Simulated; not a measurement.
# Sb2LaLi2, PBE0 with spin-orbit coupling: a self-consistent calculation at fixed positions

Program: an electronic-structure code (development build), plane waves with its own PAW datasets. The cell is a known structure type with other elements put in, then strained and with its atoms displaced. It was generated, and needn't be a real material.

## Input

Lengths are in Å, energies in eV and positions fractional. Keys for the starting density, mixing and convergence are left out.

```yaml
crystal:
  lattice:
    - [-0.031692, 4.285845, -0.014106]
    - [4.27516, -0.031692, -0.159022]
    - [2.3051, 2.143342, -4.945635]
  atoms:
    - { symbol: Sb, position: [0.375677, 0.409495, 0.256292] }
    - { symbol: Sb, position: [0.606797, 0.637481, 0.764397] }
    - { symbol: La, position: [0.01306, 0.995441, 0.983812] }
    - { symbol: Li, position: [0.776538, 0.269718, 0.487099] }
    - { symbol: Li, position: [0.21236, 0.740236, 0.513022] }
kpoints:
  mp_grid: { grid: [3, 3, 2], shift: [0, 0, 0] }
magnetization:
  noncollinear: true
  spin_orbit: true
scf:
  occupations: { method: gaussian, width: 0.0277 }
hamiltonian:
  pseudopotentials: { kind: paw_fr }
  xc: pbe0
basis:
  ecutwfc: 420
```

## Result

The hybrid ran on the mesh above. Its free energy and density were then corrected to a 5×5×4 mesh, by adding the change that a PBE run showed between the two meshes.

- Free energy: -19634.7108 eV per cell, -3926.9422 eV per atom (its zero depends on the PAW datasets)
- Valence electrons: 47
- k-points at the start of the run: 10
- Spin: spinor wavefunctions, with every site's spin moment under 0.01 μB

Electrons near each atom are the smooth valence density's integral over a sphere (radii in Å: Sb 1.40, La 1.40, Li 1.40). The spheres may overlap, only waves up to 11 Å⁻¹ are summed, and the values aren't ionic charges.

| Atom | Electrons |
|---|---|
| Sb 1 | 13.65 |
| Sb 2 | 13.63 |
| La 3 | 8.32 |
| Li 4 | 3.54 |
| Li 5 | 3.51 |

Long-wave Fourier components of the smooth valence density, as its integral over the cell times exp(-iG·r), in electrons:

| h k l | d, Å | Re | Im |
|---|---|---|---|
| 0 0 1 | 4.849 | 2.87 | 0.69 |
| 0 1 1 | 4.017 | -8.46 | 3.93 |
| 1 0 1 | 3.931 | -9.45 | 0.24 |
| 1 0 0 | 3.909 | -9.42 | -1.34 |
| 0 1 0 | 3.801 | -10.6 | 2.55 |
| 1 -1 0 | 3.046 | 17.8 | 2.91 |
| 1 1 1 | 3.001 | 17.6 | -2.59 |
| 0 1 2 | 2.675 | 14.6 | -2.49 |
| 1 -1 -1 | 2.638 | 6.68 | -0.35 |
| 1 1 2 | 2.620 | 5.27 | 0.73 |
| 1 0 2 | 2.590 | 14.3 | -0.47 |
| 1 0 -1 | 2.571 | 11.8 | 0.63 |
| 1 -1 1 | 2.525 | 6.74 | 0.28 |
| 0 1 -1 | 2.488 | 12.8 | -1.01 |

This state isn't known to be the ground state.
